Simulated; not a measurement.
# Sn2Se8Cu4Ba2, LDA: a self-consistent calculation at fixed positions

Program: an electronic-structure code (development build), plane waves with its own PAW datasets. The cell is strained, with displaced atoms. It was generated, and needn't be a real material.

## Input

Lengths are in Å, energies in eV and positions fractional. Keys for the starting density, mixing and convergence are left out.

```yaml
crystal:
  lattice:
    - [-11.07265, 0.059295, 0.010013]
    - [0.026848, -5.592155, 3.364238]
    - [-0.032917, 5.578561, 3.34163]
  atoms:
    - { symbol: Sn, position: [0.755664, 0.43158, 0.733559] }
    - { symbol: Sn, position: [0.259021, 0.736659, 0.442045] }
    - { symbol: Se, position: [0.758947, 0.121318, 0.336067] }
    - { symbol: Se, position: [0.249215, 0.272619, 0.079145] }
    - { symbol: Se, position: [0.765998, 0.767575, 0.656181] }
    - { symbol: Se, position: [0.273142, 0.693424, 0.789725] }
    - { symbol: Se, position: [0.930169, 0.474657, 0.965203] }
    - { symbol: Se, position: [0.069878, 0.991848, 0.489488] }
    - { symbol: Se, position: [0.550631, 0.485743, 0.005868] }
    - { symbol: Se, position: [0.424958, 0.005363, 0.499948] }
    - { symbol: Cu, position: [0.853432, 0.825531, 0.371952] }
    - { symbol: Cu, position: [0.134591, 0.354739, 0.807938] }
    - { symbol: Cu, position: [0.639389, 0.80057, 0.40052] }
    - { symbol: Cu, position: [0.359652, 0.38928, 0.815623] }
    - { symbol: Ba, position: [0.008538, 0.006223, 0.028474] }
    - { symbol: Ba, position: [0.48845, 0.00696, 0.012643] }
kpoints:
  mp_grid: { grid: [2, 3, 3], shift: [0.5, 0.5, 0.5] }
magnetization:
  spin_polarized: false
scf:
  occupations: { method: fermi_dirac }
  lower_state_search: "off"
hamiltonian:
  pseudopotentials: { kind: paw }
  xc: lda
basis:
  ecutwfc: 420
```

## Result

- Free energy: -92616.8784 eV per cell, -5788.5549 eV per atom (its zero depends on the PAW datasets)
- Energy extrapolated to zero smearing: -92616.8678 eV per cell
- Valence electrons: 252
- k-points at the start of the run: 9
- Spin: not polarised

Electrons near each atom are the smooth valence density's integral over a sphere (radii in Å: Sn 1.40, Se 1.40, Cu 1.40, Ba 1.40). The spheres may overlap, only waves up to 11 Å⁻¹ are summed, and the values aren't ionic charges.

| Atom | Electrons |
|---|---|
| Sn 1 | 12.45 |
| Sn 2 | 12.35 |
| Se 3 | 15.17 |
| Se 4 | 15.06 |
| Se 5 | 15.28 |
| Se 6 | 15.23 |
| Se 7 | 15.16 |
| Se 8 | 15.08 |
| Se 9 | 15.04 |
| Se 10 | 15.15 |
| Cu 11 | 18.77 |
| Cu 12 | 18.59 |
| Cu 13 | 18.58 |
| Cu 14 | 18.78 |
| Ba 15 | 7.34 |
| Ba 16 | 7.38 |

Long-wave Fourier components of the smooth valence density, as the integral over the cell of the density times exp(-iG·r), in electrons:

| h k l | d, Å | Re | Im |
|---|---|---|---|
| 1 0 0 | 11.072 | -0.64 | -2.44 |
| 0 1 0 | 5.760 | -2.94 | 13.6 |
| 0 0 1 | 5.739 | -10.7 | 23.4 |
| 0 1 -1 | 5.585 | -82.1 | -2.18 |
| 2 0 0 | 5.536 | -40.3 | 13.2 |
| 1 -1 0 | 5.118 | 36.0 | 19.1 |
| 1 0 1 | 5.110 | 31.2 | -29.2 |
| 1 1 0 | 5.101 | -26.5 | 9.39 |
| 1 0 -1 | 5.081 | -32.9 | -30.0 |
| 1 -1 1 | 5.008 | 6.71 | -5.76 |
| 1 1 -1 | 4.965 | -11.1 | 2.94 |
| 2 -1 0 | 3.999 | 19.2 | 11.3 |
| 2 0 1 | 3.999 | 20.2 | -9.85 |
| 2 1 0 | 3.983 | 8.21 | -15.9 |

This state isn't known to be the ground state.
